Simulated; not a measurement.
# NaFeZr2F11, PBE: a self-consistent calculation at fixed positions

Program: an electronic-structure code (development build), plane waves with its own PAW datasets. The cell is a known structure type with other elements put in, then strained and with its atoms displaced. It was generated, and needn't be a real material.

## Input

Lengths are in Å, energies in eV and positions fractional. Keys for the starting density, mixing and convergence are left out.

```yaml
crystal:
  lattice:
    - [4.408576, 3.36005, -0.084163]
    - [4.3676, -3.304825, -0.094487]
    - [3.435467, 0.010139, -6.796749]
  atoms:
    - { symbol: Na, position: [0.001807, 0.002704, 0.993327] }
    - { symbol: Fe, position: [0.996457, 0.00432, 0.508766] }
    - { symbol: Zr, position: [0.486187, 0.502321, 0.769075] }
    - { symbol: Zr, position: [0.516202, 0.486784, 0.222149] }
    - { symbol: F, position: [0.495077, 0.503703, 0.508681] }
    - { symbol: F, position: [0.344294, 0.654021, 0.999474] }
    - { symbol: F, position: [0.654088, 0.34147, 0.999268] }
    - { symbol: F, position: [0.262213, 0.264049, 0.351447] }
    - { symbol: F, position: [0.742828, 0.745188, 0.656457] }
    - { symbol: F, position: [0.275282, 0.257537, 0.882268] }
    - { symbol: F, position: [0.725695, 0.738663, 0.102165] }
    - { symbol: F, position: [0.219563, 0.809535, 0.692717] }
    - { symbol: F, position: [0.197022, 0.76651, 0.31048] }
    - { symbol: F, position: [0.786355, 0.19899, 0.310362] }
    - { symbol: F, position: [0.800286, 0.210074, 0.700366] }
kpoints:
  mp_grid: { grid: [4, 4, 3], shift: [0.5, 0.0, 0.5] }
magnetization:
  spin_polarized: false
scf:
  occupations: { method: fermi_dirac }
  lower_state_search: "off"
hamiltonian:
  pseudopotentials: { kind: paw }
  xc: pbe
basis:
  ecutwfc: 420
```

## Result

- Free energy: -23240.7260 eV per cell, -1549.3817 eV per atom (its zero depends on the PAW datasets)
- Energy extrapolated to zero smearing: -23240.7085 eV per cell
- Valence electrons: 126
- k-points at the start of the run: 24
- Spin: not polarised

Electrons near each atom are the smooth valence density's integral over a sphere (radii in Å: Na 1.40, Fe 1.40, Zr 1.40, F 0.96). The spheres may overlap, only waves up to 11 Å⁻¹ are summed, and the values aren't ionic charges.

| Atom | Electrons |
|---|---|
| Na 1 | 8.50 |
| Fe 2 | 15.64 |
| Zr 3 | 11.27 |
| Zr 4 | 11.33 |
| F 5 | 6.81 |
| F 6 | 6.84 |
| F 7 | 6.86 |
| F 8 | 6.82 |
| F 9 | 6.78 |
| F 10 | 6.87 |
| F 11 | 6.85 |
| F 12 | 6.77 |
| F 13 | 6.72 |
| F 14 | 6.77 |
| F 15 | 6.75 |

Long-wave Fourier components of the smooth valence density, as its integral over the cell times exp(-iG·r), in electrons:

| h k l | d, Å | Re | Im |
|---|---|---|---|
| 0 0 1 | 6.725 | -3.63 | 2.54 |
| 1 0 0 | 5.085 | -5.56 | 0.11 |
| 0 1 0 | 5.022 | -4.31 | -0.91 |
| 1 0 1 | 4.826 | -13.3 | 1.17 |
| 0 1 1 | 4.789 | -14.0 | 2.40 |
| 1 1 1 | 4.357 | -5.92 | 0.35 |
| 1 1 0 | 3.876 | 53.1 | 1.29 |
| 1 0 -1 | 3.566 | -10.4 | 0.35 |
| 0 1 -1 | 3.538 | -7.87 | -1.80 |
| 1 1 2 | 3.471 | 1.96 | -2.60 |
| 0 0 2 | 3.363 | 4.44 | -0.81 |
| 1 -1 0 | 3.332 | 36.2 | 1.00 |
| 1 0 2 | 3.307 | 35.7 | 0.86 |
| 0 1 2 | 3.301 | 36.3 | 0.66 |

This state isn't known to be the ground state.
